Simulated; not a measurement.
# FeO3Bi, r2SCAN +U with spin-orbit coupling: a self-consistent calculation at fixed positions

Program: an electronic-structure code (development build), plane waves with its own PAW datasets. The cell is strained, with displaced atoms. It was generated, and needn't be a real material.

## Input

Lengths are in Å, energies in eV and positions fractional. Keys for the starting density, mixing and convergence are left out.

```yaml
crystal:
  lattice:
    - [3.81626, 0.020675, 0.003041]
    - [0.047316, 3.86841, 0.000169]
    - [0.029827, 0.027112, 3.844216]
  atoms:
    - { symbol: Fe, position: [0.458954, 0.521833, 0.52288], spin: 4, spin_axis: [0.00776, 0.00705, 0.99995] }
    - { symbol: O, position: [0.990927, 0.497448, 0.522976] }
    - { symbol: O, position: [0.523446, 0.93391, 0.482121] }
    - { symbol: O, position: [0.544335, 0.496897, 0.981098] }
    - { symbol: Bi, position: [0.995158, 0.935339, 0.996754] }
kpoints:
  mp_grid: { grid: [5, 5, 5], shift: [0.0, 0.0, 0.0] }
magnetization:
  noncollinear: true
  spin_orbit: true
scf:
  occupations: { method: fermi_dirac, width: 0.0573 }
hamiltonian:
  pseudopotentials: { kind: paw_fr }
  xc: r2scan
  hubbard:
    projectors: all-electron-ortho-atomic
    sites: [{ species: Fe, l: d, u_eff: 5.51 }]
basis:
  ecutwfc: 500
```

## Result

- Free energy: -18561.6694 eV per cell, -3712.3339 eV per atom (its zero depends on the PAW datasets)
- Energy extrapolated to zero smearing: -18561.6668 eV per cell
- Valence electrons: 49
- k-points at the start of the run: 125
- Spin: spinor wavefunctions
- Total spin moment of the cell: about (0.0, 0.0, 5.0) μB

Electrons near each atom are the smooth valence density's integral over a sphere (radii in Å: Fe 1.40, O 0.95, Bi 1.40). The spheres may overlap, only waves up to 11 Å⁻¹ are summed, and the values aren't ionic charges. The spin moments are the program's own, under a smooth weight round each atom that overlaps its neighbours', so an atom can show some of a neighbour's spin and they needn't add up to the total.

| Atom | Electrons | Spin moment (x, y, z), μB |
|---|---|---|
| Fe 1 | 17.44 | 0.03, 0.03, 4.12 |
| O 2 | 5.80 | 0.01, 0.01, 0.65 |
| O 3 | 5.89 | 0.01, 0.01, 0.82 |
| O 4 | 5.78 | 0.00, 0.00, 0.60 |
| Bi 5 | 12.49 | 0.00, 0.00, 0.02 |

Eigenvalues of the Hubbard occupation matrices (spin and orbital together):

- Fe 1 3d: 0.09 0.11 0.12 0.23 0.27 0.98 0.99 0.99 0.99 1.00

Long-wave Fourier components of the smooth valence density, as the integral over the cell of the density times exp(-iG·r), in electrons:

| h k l | d, Å | Re | Im |
|---|---|---|---|
| 0 1 0 | 3.868 | -9.08 | 7.43 |
| 0 0 1 | 3.844 | -7.81 | 2.76 |
| 1 0 0 | 3.816 | -7.33 | -0.47 |
| 1 1 0 | 2.741 | 12.7 | 1.69 |
| 0 1 1 | 2.736 | 12.9 | -3.34 |
| 1 0 1 | 2.720 | 13.3 | 2.45 |
| 0 1 -1 | 2.717 | 12.9 | 2.52 |
| 1 0 -1 | 2.697 | 12.7 | 3.88 |
| 1 -1 0 | 2.693 | 12.4 | 2.36 |
| 1 1 1 | 2.243 | 6.01 | 3.15 |
| 1 1 -1 | 2.220 | 6.22 | -0.26 |
| 1 -1 1 | 2.207 | 6.17 | -6.61 |
| 1 -1 -1 | 2.204 | 6.37 | -9.68 |
| 0 2 0 | 1.934 | 18.4 | 3.17 |

This state isn't known to be the ground state.
